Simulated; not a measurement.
# F6Ti2, PBEsol: a self-consistent calculation at fixed positions

Program: an electronic-structure code (development build), plane waves with its own PAW datasets. The cell is a known structure type with other elements put in, at an estimated volume. It was generated, and needn't be a real material.

## Input

Lengths are in Å, energies in eV and positions fractional. Keys for the starting density, mixing and convergence are left out.

```yaml
crystal:
  lattice:
    - [2.35911067, -4.55897934, 0.0]
    - [2.35911067, -1.66910966, -4.24244992]
    - [5.58466133, 0.0, 0.0]
  atoms:
    - { symbol: F, position: [0.38, 0.75, 0.75] }
    - { symbol: F, position: [0.12, 0.38, 0.75] }
    - { symbol: F, position: [0.75, 0.12, 0.75] }
    - { symbol: F, position: [0.62, 0.25, 0.25] }
    - { symbol: F, position: [0.88, 0.62, 0.25] }
    - { symbol: F, position: [0.25, 0.88, 0.25] }
    - { symbol: Ti, position: [0.0, 0.0, 0.0] }
    - { symbol: Ti, position: [0.5, 0.5, 0.5] }
kpoints:
  mp_grid: { grid: [4, 4, 4], shift: [0.0, 0.0, 0.5] }
magnetization:
  spin_polarized: false
scf:
  occupations: { method: fermi_dirac }
  lower_state_search: "off"
hamiltonian:
  pseudopotentials: { kind: paw }
  xc: pbesol
basis:
  ecutwfc: 420
```

## Result

- Free energy: -9759.7613 eV per cell, -1219.9702 eV per atom (its zero depends on the PAW datasets)
- Energy extrapolated to zero smearing: -9759.5973 eV per cell
- Valence electrons: 66
- k-points at the start of the run: 10
- Spin: not polarised

Electrons near each atom are the smooth valence density's integral over a sphere (radii in Å: F 0.96, Ti 1.40). The spheres may overlap, only waves up to 11 Å⁻¹ are summed, and the values aren't ionic charges.

| Atom | Electrons |
|---|---|
| F 1 | 6.71 |
| F 2 | 6.71 |
| F 3 | 6.71 |
| F 4 | 6.71 |
| F 5 | 6.71 |
| F 6 | 6.71 |
| Ti 7 | 11.29 |
| Ti 8 | 11.29 |

Long-wave Fourier components of the smooth valence density, as its integral over the cell times exp(-iG·r), in electrons:

| h k l | d, Å | Re | Im |
|---|---|---|---|
| 1 0 1 | 3.768 | 21.0 | 0.00 |
| 1 1 0 | 3.768 | 21.0 | 0.00 |
| 0 1 1 | 3.768 | 21.0 | 0.00 |
| 0 1 -1 | 2.774 | 9.62 | 0.00 |
| 1 1 2 | 2.774 | 9.62 | 0.00 |
| 1 0 -1 | 2.774 | 9.62 | 0.00 |
| 1 2 1 | 2.567 | -1.50 | 0.00 |
| 1 -1 0 | 2.567 | -1.50 | 0.00 |
| 2 1 1 | 2.567 | -1.50 | 0.00 |
| 0 0 2 | 2.367 | -16.3 | 0.00 |
| 1 2 0 | 2.256 | 22.0 | 0.00 |
| 2 1 2 | 2.256 | 22.0 | 0.00 |
| 1 2 2 | 2.256 | -22.0 | 0.00 |
| 1 -1 1 | 2.256 | -22.0 | 0.00 |

This state isn't known to be the ground state.
